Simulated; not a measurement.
# F6CoSn, r2SCAN: a self-consistent calculation at fixed positions

Program: an electronic-structure code (development build), plane waves with its own PAW datasets. The cell matches entry 1537435 of the Crystallography Open Database, at 0.998 times its volume per atom.

## Input

Lengths are in Å, energies in eV and positions fractional. Keys for the starting density, mixing and convergence are left out.

```yaml
crystal:
  lattice:
    - [2.60331696, 1.50302962, 4.64043871]
    - [-2.60331696, 1.50302962, 4.64043871]
    - [0.0, -3.00604924, 4.64043871]
  atoms:
    - { symbol: F, position: [0.421, 0.809, 0.019] }
    - { symbol: F, position: [0.019, 0.421, 0.809] }
    - { symbol: F, position: [0.809, 0.019, 0.421] }
    - { symbol: F, position: [0.579, 0.191, 0.981] }
    - { symbol: F, position: [0.981, 0.579, 0.191] }
    - { symbol: F, position: [0.191, 0.981, 0.579] }
    - { symbol: Co, position: [0.5, 0.5, 0.5] }
    - { symbol: Sn, position: [0.0, 0.0, 0.0] }
kpoints:
  mp_grid: { grid: [4, 4, 4], shift: [0.5, 0.5, 0.5] }
magnetization:
  spin_polarized: true
scf:
  occupations: { method: cold, width: 0.0721 }
hamiltonian:
  pseudopotentials: { kind: paw }
  xc: r2scan
basis:
  ecutwfc: 500
```

## Result

- Free energy: -16029.5782 eV per cell, -2003.6973 eV per atom (its zero depends on the PAW datasets)
- Energy extrapolated to zero smearing: -16029.5782 eV per cell
- Valence electrons: 73
- k-points at the start of the run: 12
- Spin: collinear
- Total spin moment of the cell: about 3.0 μB

Electrons near each atom are the smooth valence density's integral over a sphere (radii in Å: F 0.96, Co 1.39, Sn 1.40). The spheres may overlap, only waves up to 11 Å⁻¹ are summed, and the values aren't ionic charges. The spin moments are the program's own, from other spheres that don't overlap.

| Atom | Electrons | Spin moment, μB |
|---|---|---|
| F 1 | 6.72 | 0.02 |
| F 2 | 6.72 | 0.02 |
| F 3 | 6.72 | 0.02 |
| F 4 | 6.72 | 0.02 |
| F 5 | 6.72 | 0.02 |
| F 6 | 6.72 | 0.02 |
| Co 7 | 15.32 | 2.77 |
| Sn 8 | 12.78 | 0.00 |

Long-wave Fourier components of the smooth valence density, as its integral over the cell times exp(-iG·r), in electrons:

| h k l | d, Å | Re | Im |
|---|---|---|---|
| 1 1 1 | 4.640 | -3.68 | 0.00 |
| 1 0 0 | 4.290 | 2.02 | 0.00 |
| 0 0 1 | 4.290 | 2.02 | 0.00 |
| 0 1 0 | 4.290 | 2.02 | 0.00 |
| 0 1 1 | 3.784 | 18.7 | 0.00 |
| 1 0 1 | 3.784 | 18.7 | 0.00 |
| 1 1 0 | 3.784 | 18.7 | 0.00 |
| 1 1 2 | 2.755 | 22.8 | 0.00 |
| 1 2 1 | 2.755 | 22.8 | 0.00 |
| 2 1 1 | 2.755 | 22.8 | 0.00 |
| 1 -1 0 | 2.603 | 5.17 | 0.00 |
| 0 1 -1 | 2.603 | 5.17 | 0.00 |
| 1 0 -1 | 2.603 | 5.17 | 0.00 |
| 2 1 2 | 2.369 | -8.97 | 0.00 |

This state isn't known to be the ground state.
